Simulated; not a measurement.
# Ag2P2Eu2, PBE: a self-consistent calculation at fixed positions

Program: an electronic-structure code (development build), plane waves with its own PAW datasets. The cell is strained, with displaced atoms. It was generated, and needn't be a real material.

## Input

Lengths are in Å, energies in eV and positions fractional. Keys for the starting density, mixing and convergence are left out.

```yaml
crystal:
  lattice:
    - [2.277996, 4.063831, 0.013646]
    - [-2.13258, 3.979875, 0.05895]
    - [-0.083053, 0.076836, 8.132586]
  atoms:
    - { symbol: Ag, position: [0.328564, 0.337965, 0.755624] }
    - { symbol: Ag, position: [0.659291, 0.679578, 0.246772] }
    - { symbol: P, position: [0.325129, 0.337653, 0.249891] }
    - { symbol: P, position: [0.674886, 0.658356, 0.755809] }
    - { symbol: Eu, position: [0.004317, 0.983634, 0.995125] }
    - { symbol: Eu, position: [0.98557, 0.00703, 0.491566] }
kpoints:
  mp_grid: { grid: [5, 5, 3], shift: [0.5, 0.0, 0.0] }
magnetization:
  spin_polarized: true
scf:
  occupations: { method: fermi_dirac }
hamiltonian:
  pseudopotentials: { kind: paw }
  xc: pbe
basis:
  ecutwfc: 420
```

## Result

- Free energy: -34229.9770 eV per cell, -5704.9962 eV per atom (its zero depends on the PAW datasets)
- Energy extrapolated to zero smearing: -34229.9163 eV per cell
- Valence electrons: 82
- k-points at the start of the run: 38
- Spin: collinear
- Total spin moment of the cell: about 14.0 μB

Electrons near each atom are the smooth valence density's integral over a sphere (radii in Å: Ag 1.40, P 1.39, Eu 1.40). The spheres may overlap, only waves up to 11 Å⁻¹ are summed, and the values aren't ionic charges. The spin moments are the program's own, from other spheres that don't overlap.

| Atom | Electrons | Spin moment, μB |
|---|---|---|
| Ag 1 | 18.13 | 0.00 |
| Ag 2 | 18.14 | 0.00 |
| P 3 | 4.43 | -0.05 |
| P 4 | 4.41 | -0.05 |
| Eu 5 | 14.76 | 6.79 |
| Eu 6 | 14.74 | 6.81 |

Long-wave Fourier components of the smooth valence density, as its integral over the cell times exp(-iG·r), in electrons:

| h k l | d, Å | Re | Im |
|---|---|---|---|
| 0 0 1 | 8.130 | 1.18 | -0.35 |
| 0 0 2 | 4.065 | -11.8 | 2.70 |
| 1 1 0 | 4.019 | 5.51 | 1.70 |
| 1 0 0 | 3.927 | 6.00 | 0.18 |
| 0 1 0 | 3.805 | 6.27 | 1.41 |
| 1 1 1 | 3.631 | -20.4 | 0.66 |
| 1 1 -1 | 3.576 | 19.4 | 0.22 |
| 1 0 -1 | 3.549 | -20.2 | -2.11 |
| 1 0 1 | 3.523 | 19.4 | -0.74 |
| 0 1 1 | 3.483 | 19.8 | -0.12 |
| 0 1 -1 | 3.411 | -20.6 | 3.11 |
| 1 1 2 | 2.886 | 31.8 | 2.30 |
| 1 0 -2 | 2.838 | 31.0 | -0.31 |
| 1 1 -2 | 2.831 | 33.4 | -0.38 |

This state isn't known to be the ground state.
